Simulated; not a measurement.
# Cu2Mn2V2Ru8, r2SCAN: a self-consistent calculation at fixed positions

Program: an electronic-structure code (development build), plane waves with its own PAW datasets. The cell is disordered. It was generated, and needn't be a real material.

## Input

Lengths are in Å, energies in eV and positions fractional. Keys for the starting density, mixing and convergence are left out.

```yaml
crystal:
  lattice:
    - [5.692748, 0.474401, -0.50746]
    - [0.515061, 6.616235, -0.09708]
    - [-0.290791, -0.167079, 5.942228]
  atoms:
    - { symbol: Cu, position: [0.682532, 0.74563, 0.514506] }
    - { symbol: Cu, position: [0.173538, 0.17482, 0.09447] }
    - { symbol: Mn, position: [0.168783, 0.80325, 0.029863] }
    - { symbol: Mn, position: [0.391062, 0.553965, 0.309649] }
    - { symbol: V, position: [0.835854, 0.02554, 0.782904] }
    - { symbol: V, position: [0.119223, 0.759509, 0.567596] }
    - { symbol: Ru, position: [0.730776, 0.37433, 0.589965] }
    - { symbol: Ru, position: [0.97687, 0.467759, 0.299943] }
    - { symbol: Ru, position: [0.292776, 0.342175, 0.625063] }
    - { symbol: Ru, position: [0.554924, 0.289179, 0.036713] }
    - { symbol: Ru, position: [0.395636, 0.997441, 0.803184] }
    - { symbol: Ru, position: [0.498956, 0.61981, 0.82805] }
    - { symbol: Ru, position: [0.755553, 0.790717, 0.118225] }
    - { symbol: Ru, position: [0.877562, 0.097603, 0.324762] }
kpoints:
  mp_grid: { grid: [3, 3, 3], shift: [0.5, 0.0, 0.0] }
magnetization:
  spin_polarized: false
scf:
  occupations: { method: gaussian, width: 0.1487 }
  lower_state_search: "off"
hamiltonian:
  pseudopotentials: { kind: paw }
  xc: r2scan
basis:
  ecutwfc: 500
```

## Result

- Free energy: -74018.5846 eV per cell, -5287.0418 eV per atom (its zero depends on the PAW datasets)
- Energy extrapolated to zero smearing: -74018.4770 eV per cell
- Valence electrons: 222
- k-points at the start of the run: 14
- Spin: not polarised

Electrons near each atom are the smooth valence density's integral over a sphere (radii in Å: Cu 1.40, Mn 1.40, V 1.40, Ru 1.40). The spheres may overlap, only waves up to 11 Å⁻¹ are summed, and the values aren't ionic charges.

| Atom | Electrons |
|---|---|
| Cu 1 | 18.93 |
| Cu 2 | 18.84 |
| Mn 3 | 14.67 |
| Mn 4 | 14.75 |
| V 5 | 12.21 |
| V 6 | 12.26 |
| Ru 7 | 15.37 |
| Ru 8 | 15.36 |
| Ru 9 | 15.22 |
| Ru 10 | 15.23 |
| Ru 11 | 15.39 |
| Ru 12 | 15.59 |
| Ru 13 | 15.30 |
| Ru 14 | 15.25 |

Long-wave Fourier components of the smooth valence density, as its integral over the cell times exp(-iG·r), in electrons:

| h k l | d, Å | Re | Im |
|---|---|---|---|
| 0 1 0 | 6.549 | -4.76 | 6.08 |
| 0 0 1 | 5.892 | 0.07 | -3.01 |
| 1 0 0 | 5.610 | -7.78 | 4.05 |
| 1 1 0 | 4.632 | 10.4 | -2.08 |
| 0 1 -1 | 4.435 | 32.6 | -19.8 |
| 1 0 -1 | 4.364 | -10.6 | 6.89 |
| 0 1 1 | 4.327 | 21.6 | 2.88 |
| 1 -1 0 | 3.966 | 30.4 | 7.66 |
| 1 1 -1 | 3.891 | 2.72 | -6.88 |
| 1 0 1 | 3.816 | -3.95 | -49.2 |
| 1 1 1 | 3.435 | 4.72 | 2.70 |
| 1 -1 -1 | 3.418 | -8.90 | -10.4 |
| 0 2 0 | 3.274 | -22.6 | -0.70 |
| 1 -1 1 | 3.175 | 14.8 | -22.6 |

This state isn't known to be the ground state.
